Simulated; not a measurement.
# Na2N4P2, r2SCAN: a self-consistent calculation at fixed positions

Program: an electronic-structure code (development build), plane waves with its own PAW datasets. The cell is strained, with displaced atoms. It was generated, and needn't be a real material.

## Input

Lengths are in Å, energies in eV and positions fractional. Keys for the starting density, mixing and convergence are left out.

```yaml
crystal:
  lattice:
    - [-2.498653, 2.598176, 3.58807]
    - [2.533268, -2.549467, 3.578025]
    - [2.471617, 2.522431, -3.553353]
  atoms:
    - { symbol: Na, position: [0.471945, 0.478488, 0.976963] }
    - { symbol: Na, position: [0.272974, 0.779017, 0.528292] }
    - { symbol: "N", position: [0.375724, 0.248044, 0.375448] }
    - { symbol: "N", position: [0.737043, 0.112629, 0.116931] }
    - { symbol: "N", position: [0.830241, 0.013085, 0.6227] }
    - { symbol: "N", position: [0.005898, 0.636952, 0.878865] }
    - { symbol: P, position: [0.004869, 0.980103, 0.978327] }
    - { symbol: P, position: [0.739275, 0.263721, 0.551323] }
kpoints:
  mp_grid: { grid: [4, 5, 5], shift: [0.5, 0.0, 0.0] }
magnetization:
  spin_polarized: false
scf:
  occupations: { method: fermi_dirac, width: 0.045 }
  lower_state_search: "off"
hamiltonian:
  pseudopotentials: { kind: paw }
  xc: r2scan
basis:
  ecutwfc: 500
```

## Result

- Free energy: -6038.9168 eV per cell, -754.8646 eV per atom (its zero depends on the PAW datasets)
- Energy extrapolated to zero smearing: -6038.9168 eV per cell
- Valence electrons: 48
- k-points at the start of the run: 50
- Spin: not polarised

Electrons near each atom are the smooth valence density's integral over a sphere (radii in Å: Na 1.40, N 1.02, P 1.39). The spheres may overlap, only waves up to 11 Å⁻¹ are summed, and the values aren't ionic charges.

| Atom | Electrons |
|---|---|
| Na 1 | 8.41 |
| Na 2 | 8.40 |
| N 3 | 5.32 |
| N 4 | 5.00 |
| N 5 | 5.48 |
| N 6 | 5.42 |
| P 7 | 7.24 |
| P 8 | 7.61 |

Long-wave Fourier components of the smooth valence density, as the integral over the cell of the density times exp(-iG·r), in electrons:

| h k l | d, Å | Re | Im |
|---|---|---|---|
| 1 0 0 | 4.193 | -3.10 | -1.25 |
| 0 1 -1 | 4.139 | -1.27 | -0.15 |
| 0 1 0 | 4.122 | 1.10 | -0.11 |
| 1 0 -1 | 4.084 | 0.94 | 0.30 |
| 1 -1 0 | 3.598 | -1.21 | 0.12 |
| 1 1 -1 | 3.583 | 0.78 | 1.62 |
| 0 0 1 | 3.560 | 0.30 | 3.21 |
| 1 -1 1 | 2.560 | 8.08 | -1.07 |
| 1 1 0 | 2.546 | 13.1 | 9.60 |
| 2 0 -1 | 2.542 | 15.0 | -6.71 |
| 0 2 -1 | 2.536 | 13.6 | -7.66 |
| 1 1 -2 | 2.505 | 13.6 | 8.64 |
| 1 -1 -1 | 2.502 | 8.97 | 0.94 |
| 2 -1 0 | 2.186 | -11.6 | 2.23 |

This state isn't known to be the ground state.
